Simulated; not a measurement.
# Cr8Te8, a composed functional: a self-consistent calculation at fixed positions

Program: an electronic-structure code (development build), plane waves with its own PAW datasets. The cell is strained, with displaced atoms. It was generated, and needn't be a real material.

## Input

Lengths are in Å, energies in eV and positions fractional. Keys for the starting density, mixing and convergence are left out.

```yaml
crystal:
  lattice:
    - [3.981162, -0.116652, -6.260623]
    - [-4.114731, 6.887869, 0.043893]
    - [4.069427, 0.01338, 6.317197]
  atoms:
    - { symbol: Cr, position: [0.994524, 0.003349, 0.997111] }
    - { symbol: Cr, position: [0.004571, 0.503531, 0.008351] }
    - { symbol: Cr, position: [0.498607, 0.994993, 0.48431] }
    - { symbol: Cr, position: [0.51138, 0.498561, 0.502277] }
    - { symbol: Cr, position: [0.256986, 0.006121, 0.760259] }
    - { symbol: Cr, position: [0.254749, 0.51278, 0.754539] }
    - { symbol: Cr, position: [0.745516, 0.000969, 0.253166] }
    - { symbol: Cr, position: [0.743008, 0.498686, 0.255292] }
    - { symbol: Te, position: [0.045661, 0.344488, 0.304281] }
    - { symbol: Te, position: [0.043752, 0.825907, 0.286647] }
    - { symbol: Te, position: [0.533164, 0.320219, 0.782006] }
    - { symbol: Te, position: [0.556745, 0.839091, 0.791271] }
    - { symbol: Te, position: [0.446356, 0.166412, 0.196487] }
    - { symbol: Te, position: [0.458721, 0.67705, 0.206894] }
    - { symbol: Te, position: [0.976055, 0.175313, 0.711419] }
    - { symbol: Te, position: [0.948971, 0.677012, 0.696589] }
kpoints:
  mp_grid: { grid: [3, 3, 3], shift: [0.0, 0.0, 0.5] }
magnetization:
  spin_polarized: false
scf:
  occupations: { method: fermi_dirac }
hamiltonian:
  pseudopotentials: { kind: paw }
  xc: { exchange: { pbe: 0.51, slater: 0.49 }, correlation: lda }
basis:
  ecutwfc: 420
```

## Result

- Free energy: -82384.2892 eV per cell, -5149.0181 eV per atom (its zero depends on the PAW datasets)
- Energy extrapolated to zero smearing: -82383.5309 eV per cell
- Valence electrons: 240
- k-points at the start of the run: 14
- Spin: not polarised

Electrons near each atom are the smooth valence density's integral over a sphere (radii in Å: Cr 1.40, Te 1.40). The spheres may overlap, only waves up to 11 Å⁻¹ are summed, and the values aren't ionic charges.

| Atom | Electrons |
|---|---|
| Cr 1 | 13.23 |
| Cr 2 | 13.16 |
| Cr 3 | 13.21 |
| Cr 4 | 13.21 |
| Cr 5 | 13.26 |
| Cr 6 | 13.18 |
| Cr 7 | 13.18 |
| Cr 8 | 13.22 |
| Te 9 | 14.21 |
| Te 10 | 14.21 |
| Te 11 | 14.21 |
| Te 12 | 14.23 |
| Te 13 | 14.26 |
| Te 14 | 14.26 |
| Te 15 | 14.22 |
| Te 16 | 14.25 |

Long-wave Fourier components of the smooth valence density, as its integral over the cell times exp(-iG·r), in electrons:

| h k l | d, Å | Re | Im |
|---|---|---|---|
| 0 1 0 | 6.833 | 1.05 | 1.20 |
| 1 0 -1 | 6.287 | -0.34 | -3.22 |
| 0 1 -1 | 6.131 | 1.35 | -2.01 |
| 1 -1 0 | 6.122 | 0.84 | -0.84 |
| 0 0 1 | 6.079 | -0.54 | -0.98 |
| 1 0 0 | 5.963 | -1.34 | -0.79 |
| 1 -1 -1 | 4.676 | 0.29 | -3.90 |
| 1 1 -1 | 4.579 | 1.30 | 1.48 |
| 1 -1 1 | 4.024 | -0.09 | 5.73 |
| 1 -2 0 | 3.833 | 2.42 | 1.62 |
| 0 2 -1 | 3.808 | -1.72 | 0.28 |
| 0 1 1 | 3.770 | 4.94 | 0.84 |
| 1 1 0 | 3.716 | -4.93 | 0.40 |
| 1 0 -2 | 3.613 | 1.79 | 1.66 |

This state isn't known to be the ground state.
